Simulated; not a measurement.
# KCrF6Cs2, a composed functional: a self-consistent calculation at fixed positions

Program: an electronic-structure code (development build), plane waves with its own PAW datasets. The cell is strained, with displaced atoms. It was generated, and needn't be a real material.

## Input

Lengths are in Å, energies in eV and positions fractional. Keys for the starting density, mixing and convergence are left out.

```yaml
crystal:
  lattice:
    - [-0.000612, 4.437916, 4.361722]
    - [4.484563, 0.055688, 4.305422]
    - [4.729095, 4.626149, -0.188844]
  atoms:
    - { symbol: K, position: [0.50209, 0.477793, 0.512289] }
    - { symbol: Cr, position: [0.999911, 0.01128, 0.999849] }
    - { symbol: F, position: [0.774437, 0.239198, 0.213952] }
    - { symbol: F, position: [0.205638, 0.791776, 0.211084] }
    - { symbol: F, position: [0.22246, 0.785562, 0.77941] }
    - { symbol: F, position: [0.773137, 0.210825, 0.794915] }
    - { symbol: F, position: [0.23175, 0.20695, 0.780042] }
    - { symbol: F, position: [0.781505, 0.77594, 0.222361] }
    - { symbol: Cs, position: [0.238928, 0.261995, 0.250625] }
    - { symbol: Cs, position: [0.768384, 0.741288, 0.746932] }
kpoints:
  mp_grid: { grid: [4, 4, 4], shift: [0.0, 0.0, 0.0] }
magnetization:
  spin_polarized: false
scf:
  occupations: { method: fermi_dirac }
  lower_state_search: "off"
hamiltonian:
  pseudopotentials: { kind: paw }
  xc: { exchange: r2scan, correlation: pbesol }
basis:
  ecutwfc: 500
```

## Result

- Free energy: -21203.0926 eV per cell, -2120.3093 eV per atom (its zero depends on the PAW datasets)
- Energy extrapolated to zero smearing: -21202.8963 eV per cell
- Valence electrons: 83
- k-points at the start of the run: 36
- Spin: not polarised

Electrons near each atom are the smooth valence density's integral over a sphere (radii in Å: K 1.40, Cr 1.40, F 0.96, Cs 1.40). The spheres may overlap, only waves up to 11 Å⁻¹ are summed, and the values aren't ionic charges.

| Atom | Electrons |
|---|---|
| K 1 | 7.91 |
| Cr 2 | 13.85 |
| F 3 | 6.74 |
| F 4 | 6.76 |
| F 5 | 6.73 |
| F 6 | 6.75 |
| F 7 | 6.77 |
| F 8 | 6.74 |
| Cs 9 | 6.70 |
| Cs 10 | 6.70 |

Long-wave Fourier components of the smooth valence density, as its integral over the cell times exp(-iG·r), in electrons:

| h k l | d, Å | Re | Im |
|---|---|---|---|
| 0 0 1 | 5.447 | 13.1 | 0.53 |
| 1 0 0 | 5.155 | 12.7 | 0.23 |
| 1 1 1 | 5.150 | 12.3 | -1.08 |
| 0 1 0 | 5.074 | 11.9 | -1.78 |
| 0 1 1 | 4.597 | 20.8 | 0.60 |
| 1 0 1 | 4.498 | 21.5 | -1.20 |
| 1 1 0 | 4.422 | 20.8 | 0.13 |
| 1 1 2 | 3.303 | 12.9 | -0.91 |
| 1 0 -1 | 3.275 | 11.8 | 1.61 |
| 0 1 -1 | 3.198 | 12.4 | -1.54 |
| 1 -1 0 | 3.134 | 11.4 | -3.00 |
| 2 1 1 | 3.111 | 11.5 | -1.89 |
| 1 2 1 | 3.106 | 11.1 | 0.53 |
| 0 1 2 | 2.849 | 3.26 | -0.41 |

This state isn't known to be the ground state.
